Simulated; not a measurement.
# ReSm2, a composed functional: a self-consistent calculation at fixed positions

Program: an electronic-structure code (development build), plane waves with its own PAW datasets. The cell is a known structure type with other elements put in, at an estimated volume. It was generated, and needn't be a real material.

## Input

Lengths are in Å, energies in eV and positions fractional. Keys for the starting density, mixing and convergence are left out.

```yaml
crystal:
  lattice:
    - [0.0, 3.2932019, 3.2932019]
    - [3.2932019, 0.0, 3.2932019]
    - [3.2932019, 3.2932019, 0.0]
  atoms:
    - { symbol: Re, position: [0.0, 0.0, 0.0] }
    - { symbol: Sm, position: [0.25, 0.25, 0.25] }
    - { symbol: Sm, position: [0.75, 0.75, 0.75] }
kpoints:
  mp_grid: { grid: [3, 3, 3], shift: [0, 0, 0] }
magnetization:
  spin_polarized: false
scf:
  occupations: { method: fermi_dirac }
hamiltonian:
  pseudopotentials: { kind: paw }
  xc:
    exchange: hjs_pbesol
    correlation: pbesol
    exx: { coeff: 0.22, omega: 0.153 }
basis:
  ecutwfc: 420
```

## Result

The hybrid ran on the mesh above. Its free energy and density were then corrected to a 5×5×5 mesh, by adding the change that a PBEsol run showed between the two meshes.

- Free energy: -27092.8501 eV per cell, -9030.9500 eV per atom (its zero depends on the PAW datasets)
- Valence electrons: 47
- Spin: not polarised

Electrons near each atom are the smooth valence density's integral over a sphere (radii in Å: Re 1.40, Sm 1.40). The spheres may overlap, only waves up to 11 Å⁻¹ are summed, and the values aren't ionic charges.

| Atom | Electrons |
|---|---|
| Re 1 | 13.97 |
| Sm 2 | 14.02 |
| Sm 3 | 14.02 |

Long-wave Fourier components of the smooth valence density, as its integral over the cell times exp(-iG·r), in electrons:

| h k l | d, Å | Re | Im |
|---|---|---|---|
| 0 0 1 | 3.803 | 10.3 | 0.00 |
| 0 1 0 | 3.803 | 10.3 | 0.00 |
| 1 0 0 | 3.803 | 10.3 | 0.00 |
| 1 1 1 | 3.803 | 10.3 | 0.00 |
| 0 1 1 | 3.293 | -9.73 | 0.00 |
| 1 0 1 | 3.293 | -9.73 | 0.00 |
| 1 1 0 | 3.293 | -9.73 | 0.00 |
| 0 1 -1 | 2.329 | 18.8 | 0.00 |
| 1 0 -1 | 2.329 | 18.8 | 0.00 |
| 1 1 2 | 2.329 | 18.8 | 0.00 |
| 1 2 1 | 2.329 | 18.8 | 0.00 |
| 1 -1 0 | 2.329 | 18.8 | 0.00 |
| 2 1 1 | 2.329 | 18.8 | 0.00 |
| 0 1 2 | 1.986 | 4.40 | 0.00 |

A later search on this cell and these settings reached a lower state, so the state above isn't the ground state.
